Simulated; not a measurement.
# Na2HF6, PBE: a self-consistent calculation at fixed positions

Program: an electronic-structure code (development build), plane waves with its own PAW datasets. The cell is a known structure type with other elements put in, then strained and with its atoms displaced. It was generated, and needn't be a real material.

## Input

Lengths are in Å, energies in eV and positions fractional. Keys for the starting density, mixing and convergence are left out.

```yaml
crystal:
  lattice:
    - [2.703305, 4.439082, 0.134414]
    - [-2.523469, 4.335254, -0.166411]
    - [0.244603, -0.015021, 4.305872]
  atoms:
    - { symbol: Na, position: [0.376352, 0.285205, 0.672614] }
    - { symbol: Na, position: [0.700651, 0.651783, 0.356319] }
    - { symbol: H, position: [0.983244, 0.98406, 0.993772] }
    - { symbol: F, position: [0.114734, 0.163219, 0.254929] }
    - { symbol: F, position: [0.650471, 0.208257, 0.271427] }
    - { symbol: F, position: [0.179391, 0.675717, 0.226527] }
    - { symbol: F, position: [0.312983, 0.842119, 0.786073] }
    - { symbol: F, position: [0.858136, 0.865698, 0.760655] }
    - { symbol: F, position: [0.858598, 0.295132, 0.774466] }
kpoints:
  mp_grid: { grid: [4, 4, 4], shift: [0.5, 0.0, 0.5] }
magnetization:
  spin_polarized: false
scf:
  occupations: { method: fermi_dirac }
  lower_state_search: "off"
hamiltonian:
  pseudopotentials: { kind: paw }
  xc: pbe
basis:
  ecutwfc: 420
```

## Result

- Free energy: -7831.5814 eV per cell, -870.1757 eV per atom (its zero depends on the PAW datasets)
- Energy extrapolated to zero smearing: -7831.3383 eV per cell
- Valence electrons: 61
- k-points at the start of the run: 32
- Spin: not polarised

Electrons near each atom are the smooth valence density's integral over a sphere (radii in Å: Na 1.40, H 0.66, F 0.96). The spheres may overlap, only waves up to 11 Å⁻¹ are summed, and the values aren't ionic charges.

| Atom | Electrons |
|---|---|
| Na 1 | 8.34 |
| Na 2 | 8.25 |
| H 3 | 0.36 |
| F 4 | 6.47 |
| F 5 | 6.54 |
| F 6 | 6.46 |
| F 7 | 6.51 |
| F 8 | 6.54 |
| F 9 | 6.47 |

Long-wave Fourier components of the smooth valence density, as its integral over the cell times exp(-iG·r), in electrons:

| h k l | d, Å | Re | Im |
|---|---|---|---|
| 1 0 0 | 4.554 | 2.08 | 1.24 |
| 0 1 0 | 4.393 | 2.44 | -3.05 |
| 1 1 0 | 4.384 | 4.84 | 0.03 |
| 0 0 1 | 4.285 | -4.92 | 0.64 |
| 1 0 1 | 3.279 | 6.59 | -4.30 |
| 0 1 -1 | 3.236 | 2.07 | -3.30 |
| 1 1 -1 | 3.081 | 8.35 | 0.21 |
| 1 1 1 | 3.048 | 3.02 | -0.96 |
| 1 0 -1 | 2.983 | 3.18 | -2.01 |
| 0 1 1 | 2.922 | 5.08 | 6.65 |
| 1 -1 0 | 2.599 | 2.15 | -4.24 |
| 2 1 0 | 2.594 | 3.97 | -6.19 |
| 1 2 0 | 2.504 | 3.52 | 0.35 |
| 1 -1 1 | 2.344 | -7.01 | 3.38 |

This state isn't known to be the ground state.
